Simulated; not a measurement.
# HfC, PBE: a self-consistent calculation at fixed positions

Program: an electronic-structure code (development build), plane waves with its own PAW datasets. The cell is strained, with displaced atoms. It was generated, and needn't be a real material.

## Input

Lengths are in Å, energies in eV and positions fractional. Keys for the starting density, mixing and convergence are left out.

```yaml
crystal:
  lattice:
    - [-0.02894, 2.302222, 2.150626]
    - [2.414798, -0.079966, 2.201652]
    - [2.317186, 2.255636, 0.017646]
  atoms:
    - { symbol: Hf, position: [0.028922, 0.997264, 0.998112] }
    - { symbol: C, position: [0.463928, 0.490941, 0.518643] }
kpoints:
  mp_grid: { grid: [7, 7, 7], shift: [0.5, 0.0, 0.5] }
magnetization:
  spin_polarized: false
scf:
  occupations: { method: gaussian, width: 0.1568 }
  lower_state_search: "off"
hamiltonian:
  pseudopotentials: { kind: paw }
  xc: pbe
basis:
  ecutwfc: 420
```

## Result

- Free energy: -15973.6172 eV per cell, -7986.8086 eV per atom (its zero depends on the PAW datasets)
- Energy extrapolated to zero smearing: -15973.6159 eV per cell
- Valence electrons: 30
- k-points at the start of the run: 172
- Spin: not polarised

Electrons near each atom are the smooth valence density's integral over a sphere (radii in Å: Hf 1.40, C 1.06). The spheres may overlap, only waves up to 11 Å⁻¹ are summed, and the values aren't ionic charges.

| Atom | Electrons |
|---|---|
| Hf 1 | 24.51 |
| C 2 | 4.03 |

Long-wave Fourier components of the smooth valence density, as its integral over the cell times exp(-iG·r), in electrons:

| h k l | d, Å | Re | Im |
|---|---|---|---|
| 0 1 0 | 2.722 | 14.1 | 0.15 |
| 1 0 0 | 2.640 | 13.6 | -3.37 |
| 1 1 1 | 2.604 | 13.5 | -2.75 |
| 0 0 1 | 2.578 | 13.6 | 0.43 |
| 0 1 1 | 2.377 | 16.4 | 0.31 |
| 1 0 1 | 2.316 | 15.7 | -2.19 |
| 1 1 0 | 2.166 | 14.4 | -1.69 |
| 1 -1 0 | 1.705 | 10.3 | -1.79 |
| 1 2 1 | 1.625 | 9.54 | -1.04 |
| 1 1 2 | 1.616 | 9.51 | -1.22 |
| 0 1 -1 | 1.593 | 9.25 | 0.18 |
| 1 0 -1 | 1.578 | 8.93 | -1.44 |
| 2 1 1 | 1.571 | 8.54 | -2.56 |
| 0 2 1 | 1.453 | 6.99 | 0.34 |

This state isn't known to be the ground state.
